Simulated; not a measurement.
# O6Li4Si2, r2SCAN: a self-consistent calculation at fixed positions

Program: an electronic-structure code (development build), plane waves with its own PAW datasets. The cell is a slab in vacuum. It was generated, and needn't be a real material.

## Input

Lengths are in Å, energies in eV and positions fractional. Keys for the starting density, mixing and convergence are left out.

```yaml
crystal:
  lattice:
    - [5.329372, 0.0, 0.0]
    - [0.002847, 4.607365, 0.0]
    - [0.0, 0.0, 12.025511]
  atoms:
    - { symbol: O, position: [0.199092, 0.542935, 0.05578] }
    - { symbol: O, position: [0.603362, 0.065803, 0.090865] }
    - { symbol: O, position: [0.267777, 0.567822, 0.322419] }
    - { symbol: O, position: [0.036452, 0.045776, 0.178635] }
    - { symbol: O, position: [0.60067, 0.146927, 0.303361] }
    - { symbol: O, position: [0.708425, 0.62907, 0.226268] }
    - { symbol: Li, position: [0.268976, 0.994024, 0.059486] }
    - { symbol: Li, position: [0.544888, 0.517752, 0.072496] }
    - { symbol: Li, position: [0.262691, 0.005993, 0.31364] }
    - { symbol: Li, position: [0.03369, 0.486995, 0.202086] }
    - { symbol: Si, position: [0.601827, 0.473224, 0.325061] }
    - { symbol: Si, position: [0.732813, 0.946308, 0.180862] }
kpoints:
  mp_grid: { grid: [4, 4, 1], shift: [0.0, 0.0, 0.0] }
magnetization:
  spin_polarized: false
scf:
  occupations: { method: fermi_dirac }
  lower_state_search: "off"
hamiltonian:
  pseudopotentials: { kind: paw }
  xc: r2scan
basis:
  ecutwfc: 500
```

## Result

- Free energy: -5515.2613 eV per cell, -459.6051 eV per atom (its zero depends on the PAW datasets)
- Energy extrapolated to zero smearing: -5515.1383 eV per cell
- Valence electrons: 56
- k-points at the start of the run: 10
- Spin: not polarised

Electrons near each atom are the smooth valence density's integral over a sphere (radii in Å: O 0.95, Li 1.40, Si 1.40). The spheres may overlap, only waves up to 11 Å⁻¹ are summed, and the values aren't ionic charges.

| Atom | Electrons |
|---|---|
| O 1 | 5.49 |
| O 2 | 6.04 |
| O 3 | 5.64 |
| O 4 | 5.81 |
| O 5 | 5.98 |
| O 6 | 6.18 |
| Li 7 | 3.42 |
| Li 8 | 3.19 |
| Li 9 | 3.21 |
| Li 10 | 3.72 |
| Si 11 | 6.54 |
| Si 12 | 7.89 |

Long-wave Fourier components of the smooth valence density, as its integral over the cell times exp(-iG·r), in electrons:

| h k l | d, Å | Re | Im |
|---|---|---|---|
| 0 0 1 | 12.025 | 14.4 | -41.5 |
| 0 0 2 | 6.013 | -13.8 | -10.2 |
| 1 0 0 | 5.329 | -6.23 | -1.22 |
| 1 0 1 | 4.872 | 3.12 | 2.74 |
| 1 0 -1 | 4.872 | -0.92 | -4.99 |
| 0 1 0 | 4.607 | -0.59 | -0.07 |
| 0 1 1 | 4.302 | 2.16 | 0.12 |
| 0 1 -1 | 4.302 | 2.45 | 0.79 |
| 0 0 3 | 4.008 | 5.66 | -1.38 |
| 1 0 2 | 3.988 | 2.23 | -11.1 |
| 1 0 -2 | 3.988 | -3.98 | -2.23 |
| 0 1 2 | 3.657 | -0.24 | -5.38 |
| 0 1 -2 | 3.657 | -1.15 | 4.89 |
| 1 1 0 | 3.486 | 1.72 | 8.25 |

This state isn't known to be the ground state.
